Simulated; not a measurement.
# K2F2Hg, HSE06: a self-consistent calculation at fixed positions

Program: an electronic-structure code (development build), plane waves with its own PAW datasets. The cell is a known structure type with other elements put in, at an estimated volume. It was generated, and needn't be a real material.

## Input

Lengths are in Å, energies in eV and positions fractional. Keys for the starting density, mixing and convergence are left out.

```yaml
crystal:
  lattice:
    - [0.0, 3.8948, 0.0]
    - [3.8948, 0.0, 0.0]
    - [1.9474, 1.9474, -7.58461]
  atoms:
    - { symbol: K, position: [0.325, 0.325, 0.35] }
    - { symbol: K, position: [0.675, 0.675, 0.65] }
    - { symbol: F, position: [0.147, 0.147, 0.706] }
    - { symbol: F, position: [0.853, 0.853, 0.294] }
    - { symbol: Hg, position: [0.0, 0.0, 0.0] }
kpoints:
  mp_grid: { grid: [3, 3, 2], shift: [0, 0, 0] }
magnetization:
  spin_polarized: false
scf:
  occupations: { method: fermi_dirac }
hamiltonian:
  pseudopotentials: { kind: paw }
  xc: hse06
basis:
  ecutwfc: 420
```

## Result

The hybrid ran on the mesh above. Its free energy and density were then corrected to a 5×5×3 mesh, by adding the change that a PBE run showed between the two meshes.

- Free energy: -18513.2634 eV per cell, -3702.6527 eV per atom (its zero depends on the PAW datasets)
- Valence electrons: 52
- k-points at the start of the run: 8
- Spin: not polarised

Electrons near each atom are the smooth valence density's integral over a sphere (radii in Å: K 1.40, F 0.96, Hg 1.40). The spheres may overlap, only waves up to 11 Å⁻¹ are summed, and the values aren't ionic charges.

| Atom | Electrons |
|---|---|
| K 1 | 7.84 |
| K 2 | 7.84 |
| F 3 | 6.74 |
| F 4 | 6.74 |
| Hg 5 | 18.60 |

Long-wave Fourier components of the smooth valence density, as its integral over the cell times exp(-iG·r), in electrons:

| h k l | d, Å | Re | Im |
|---|---|---|---|
| 0 0 1 | 7.585 | 5.50 | 0.00 |
| 0 0 2 | 3.792 | 0.59 | 0.00 |
| 0 1 0 | 3.772 | 16.7 | 0.00 |
| 1 0 0 | 3.772 | 16.7 | 0.00 |
| 0 1 1 | 3.772 | 16.7 | 0.00 |
| 1 0 1 | 3.772 | 16.7 | 0.00 |
| 0 1 -1 | 3.086 | 12.5 | 0.00 |
| 1 0 -1 | 3.086 | 12.5 | 0.00 |
| 0 1 2 | 3.086 | 12.5 | 0.00 |
| 1 0 2 | 3.086 | 12.5 | 0.00 |
| 1 1 1 | 2.754 | 31.6 | 0.00 |
| 1 -1 0 | 2.754 | 31.6 | 0.00 |
| 1 1 0 | 2.589 | 2.93 | 0.00 |
| 1 1 2 | 2.589 | 2.93 | 0.00 |

This state isn't known to be the ground state.
